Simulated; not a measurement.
# YRh2Ge2, PBEsol: a self-consistent calculation at fixed positions

Program: an electronic-structure code (development build), plane waves with its own PAW datasets. The cell is a known structure type with other elements put in, at an estimated volume. It was generated, and needn't be a real material.

## Input

Lengths are in Å, energies in eV and positions fractional. Keys for the starting density, mixing and convergence are left out.

```yaml
crystal:
  lattice:
    - [0.0, 4.153358, 0.0]
    - [4.153358, 0.0, 0.0]
    - [2.076679, 2.076679, -5.17713]
  atoms:
    - { symbol: "Y", position: [0.0, 0.0, 0.0] }
    - { symbol: Rh, position: [0.75, 0.25, 0.5] }
    - { symbol: Rh, position: [0.25, 0.75, 0.5] }
    - { symbol: Ge, position: [0.375, 0.375, 0.25] }
    - { symbol: Ge, position: [0.625, 0.625, 0.75] }
kpoints:
  mp_grid: { grid: [5, 5, 4], shift: [0.5, 0.5, 0.0] }
magnetization:
  spin_polarized: false
scf:
  occupations: { method: cold, width: 0.2446 }
  lower_state_search: "off"
hamiltonian:
  pseudopotentials: { kind: paw }
  xc: pbesol
basis:
  ecutwfc: 420
```

## Result

- Free energy: -24984.1490 eV per cell, -4996.8298 eV per atom (its zero depends on the PAW datasets)
- Energy extrapolated to zero smearing: -24984.1422 eV per cell
- Valence electrons: 73
- k-points at the start of the run: 33
- Spin: not polarised

Electrons near each atom are the smooth valence density's integral over a sphere (radii in Å: Y 1.40, Rh 1.40, Ge 1.40). The spheres may overlap, only waves up to 11 Å⁻¹ are summed, and the values aren't ionic charges.

| Atom | Electrons |
|---|---|
| Y 1 | 8.84 |
| Rh 2 | 16.49 |
| Rh 3 | 16.49 |
| Ge 4 | 13.40 |
| Ge 5 | 13.40 |

Long-wave Fourier components of the smooth valence density, as its integral over the cell times exp(-iG·r), in electrons:

| h k l | d, Å | Re | Im |
|---|---|---|---|
| 0 0 1 | 5.177 | -20.7 | 0.00 |
| 0 1 0 | 3.855 | -8.80 | 0.00 |
| 0 1 1 | 3.855 | -8.80 | 0.00 |
| 1 0 0 | 3.855 | -8.80 | 0.00 |
| 1 0 1 | 3.855 | -8.80 | 0.00 |
| 1 1 1 | 2.937 | 3.07 | 0.00 |
| 1 -1 0 | 2.937 | 3.07 | 0.00 |
| 0 1 2 | 2.655 | 17.1 | 0.00 |
| 0 1 -1 | 2.655 | 17.1 | 0.00 |
| 1 0 2 | 2.655 | 17.1 | 0.00 |
| 1 0 -1 | 2.655 | 17.1 | 0.00 |
| 0 0 2 | 2.589 | 5.08 | 0.00 |
| 1 1 0 | 2.554 | 22.5 | 0.00 |
| 1 1 2 | 2.554 | 22.5 | 0.00 |

This state isn't known to be the ground state.
